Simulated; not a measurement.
# Ce4S8Cd4, PBE: a self-consistent calculation at fixed positions

Program: an electronic-structure code (development build), plane waves with its own PAW datasets. The cell is a known structure type with other elements put in, at an estimated volume. It was generated, and needn't be a real material.

## Input

Lengths are in Å, energies in eV and positions fractional. Keys for the starting density, mixing and convergence are left out.

```yaml
crystal:
  lattice:
    - [6.840498, 0.0, 0.0]
    - [0.0, 7.547094, 0.0]
    - [-1.083561, 0.0, 7.079468]
  atoms:
    - { symbol: Ce, position: [0.80782, 0.05306, 0.19776] }
    - { symbol: Ce, position: [0.19218, 0.55306, 0.30224] }
    - { symbol: Ce, position: [0.19218, 0.94694, 0.80224] }
    - { symbol: Ce, position: [0.80782, 0.44694, 0.69776] }
    - { symbol: S, position: [0.4113, 0.616, 0.7197] }
    - { symbol: S, position: [0.5887, 0.116, 0.7803] }
    - { symbol: S, position: [0.5887, 0.384, 0.2803] }
    - { symbol: S, position: [0.4113, 0.884, 0.2197] }
    - { symbol: Cd, position: [0.41293, 0.15529, 0.43545] }
    - { symbol: Cd, position: [0.58707, 0.65529, 0.06455] }
    - { symbol: Cd, position: [0.58707, 0.84471, 0.56455] }
    - { symbol: Cd, position: [0.41293, 0.34471, 0.93545] }
    - { symbol: S, position: [0.0856, 0.228, 0.5014] }
    - { symbol: S, position: [0.9144, 0.728, 0.9986] }
    - { symbol: S, position: [0.9144, 0.772, 0.4986] }
    - { symbol: S, position: [0.0856, 0.272, 0.0014] }
kpoints:
  mp_grid: { grid: [3, 3, 3], shift: [0.5, 0.5, 0.5] }
magnetization:
  spin_polarized: false
scf:
  occupations: { method: gaussian, width: 0.1141 }
  lower_state_search: "off"
hamiltonian:
  pseudopotentials: { kind: paw }
  xc: pbe
basis:
  ecutwfc: 420
```

## Result

- Free energy: -66552.9856 eV per cell, -4159.5616 eV per atom (its zero depends on the PAW datasets)
- Energy extrapolated to zero smearing: -66552.8104 eV per cell
- Valence electrons: 176
- k-points at the start of the run: 10
- Spin: not polarised

Electrons near each atom are the smooth valence density's integral over a sphere (radii in Å: Ce 1.40, S 1.32, Cd 1.40). The spheres may overlap, only waves up to 11 Å⁻¹ are summed, and the values aren't ionic charges.

| Atom | Electrons |
|---|---|
| Ce 1 | 9.27 |
| Ce 2 | 9.27 |
| Ce 3 | 9.27 |
| Ce 4 | 9.27 |
| S 5 | 5.42 |
| S 6 | 5.42 |
| S 7 | 5.42 |
| S 8 | 5.42 |
| Cd 9 | 18.98 |
| Cd 10 | 18.98 |
| Cd 11 | 18.98 |
| Cd 12 | 18.98 |
| S 13 | 5.40 |
| S 14 | 5.40 |
| S 15 | 5.40 |
| S 16 | 5.40 |

Long-wave Fourier components of the smooth valence density, as its integral over the cell times exp(-iG·r), in electrons:

| h k l | d, Å | Re | Im |
|---|---|---|---|
| 1 0 0 | 6.762 | -48.3 | 0.00 |
| 0 1 1 | 5.163 | -25.2 | 0.00 |
| 0 1 -1 | 5.163 | -25.2 | 0.00 |
| 1 1 0 | 5.036 | -22.2 | 0.00 |
| 1 -1 0 | 5.036 | 22.2 | 0.00 |
| 1 1 -1 | 4.341 | 17.3 | 0.00 |
| 1 -1 -1 | 4.341 | 17.3 | 0.00 |
| 1 1 1 | 3.901 | 35.6 | 0.00 |
| 1 -1 1 | 3.901 | 35.6 | 0.00 |
| 0 2 0 | 3.773 | -15.4 | 0.00 |
| 0 0 2 | 3.540 | 23.5 | 0.00 |
| 2 0 0 | 3.381 | 21.8 | 0.00 |
| 1 0 -2 | 3.351 | -50.6 | 0.00 |
| 0 2 1 | 3.330 | -21.4 | 0.00 |

This state isn't known to be the ground state.
